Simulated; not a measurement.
# B2Fe4, a composed functional: a self-consistent calculation at fixed positions

Program: an electronic-structure code (development build), plane waves with its own PAW datasets. The cell matches entry 1511153 of the Crystallography Open Database, at 1.047 times its volume per atom.

## Input

Lengths are in Å, energies in eV and positions fractional. Keys for the starting density, mixing and convergence are left out.

```yaml
crystal:
  lattice:
    - [-2.593758, 2.593758, 2.157149]
    - [2.593758, -2.593758, 2.157149]
    - [2.593758, 2.593758, -2.157149]
  atoms:
    - { symbol: B, position: [0.25, 0.25, 0.0] }
    - { symbol: B, position: [0.75, 0.75, 0.0] }
    - { symbol: Fe, position: [0.6661, 0.1661, 0.8322], spin: 4.0 }
    - { symbol: Fe, position: [0.1661, 0.3339, 0.5], spin: -4.0 }
    - { symbol: Fe, position: [0.3339, 0.8339, 0.1678], spin: 4.0 }
    - { symbol: Fe, position: [0.8339, 0.6661, 0.5], spin: -4.0 }
kpoints:
  mp_grid: { grid: [3, 3, 3], shift: [0, 0, 0] }
magnetization:
  spin_polarized: true
scf:
  occupations: { method: fermi_dirac }
hamiltonian:
  pseudopotentials: { kind: paw }
  xc: { exchange: pbe, correlation: pbe, exx: { coeff: 0.137 } }
basis:
  ecutwfc: 420
```

## Result

The hybrid ran on the mesh above. Its free energy and density were then corrected to a 5×5×5 mesh, by adding the change that a PBE run showed between the two meshes.

- Free energy: -18231.9634 eV per cell, -3038.6606 eV per atom (its zero depends on the PAW datasets)
- Valence electrons: 70
- k-points at the start of the run: 8
- Spin: collinear
- Total spin moment of the cell: about -9.8 μB

Electrons near each atom are the smooth valence density's integral over a sphere (radii in Å: B 1.15, Fe 1.40). The spheres may overlap, only waves up to 11 Å⁻¹ are summed, and the values aren't ionic charges. The spin moments are the program's own, from other spheres that don't overlap.

| Atom | Electrons | Spin moment, μB |
|---|---|---|
| B 1 | 3.02 | 0.23 |
| B 2 | 3.02 | 0.23 |
| Fe 3 | 16.11 | -2.59 |
| Fe 4 | 16.11 | -2.59 |
| Fe 5 | 16.11 | -2.59 |
| Fe 6 | 16.11 | -2.59 |

Long-wave Fourier components of the smooth valence density, as its integral over the cell times exp(-iG·r), in electrons:

| h k l | d, Å | Re | Im |
|---|---|---|---|
| 0 0 1 | 3.668 | -9.30 | 0.00 |
| 1 -1 0 | 3.668 | -9.30 | 0.00 |
| 1 -1 1 | 2.594 | -18.5 | 0.00 |
| 1 -1 -1 | 2.594 | -18.5 | 0.00 |
| 1 1 -1 | 2.157 | 34.5 | 0.00 |
| 0 1 1 | 2.043 | 25.6 | 0.00 |
| 0 1 -2 | 2.043 | -25.6 | 0.00 |
| 1 0 1 | 2.043 | -25.6 | 0.00 |
| 1 0 -2 | 2.043 | 25.6 | 0.00 |
| 1 -2 0 | 2.043 | -25.6 | 0.00 |
| 1 -2 1 | 2.043 | 25.6 | 0.00 |
| 2 -1 0 | 2.043 | 25.6 | 0.00 |
| 2 -1 -1 | 2.043 | -25.6 | 0.00 |
| 0 2 -1 | 1.859 | -8.52 | 0.00 |

This state isn't known to be the ground state.
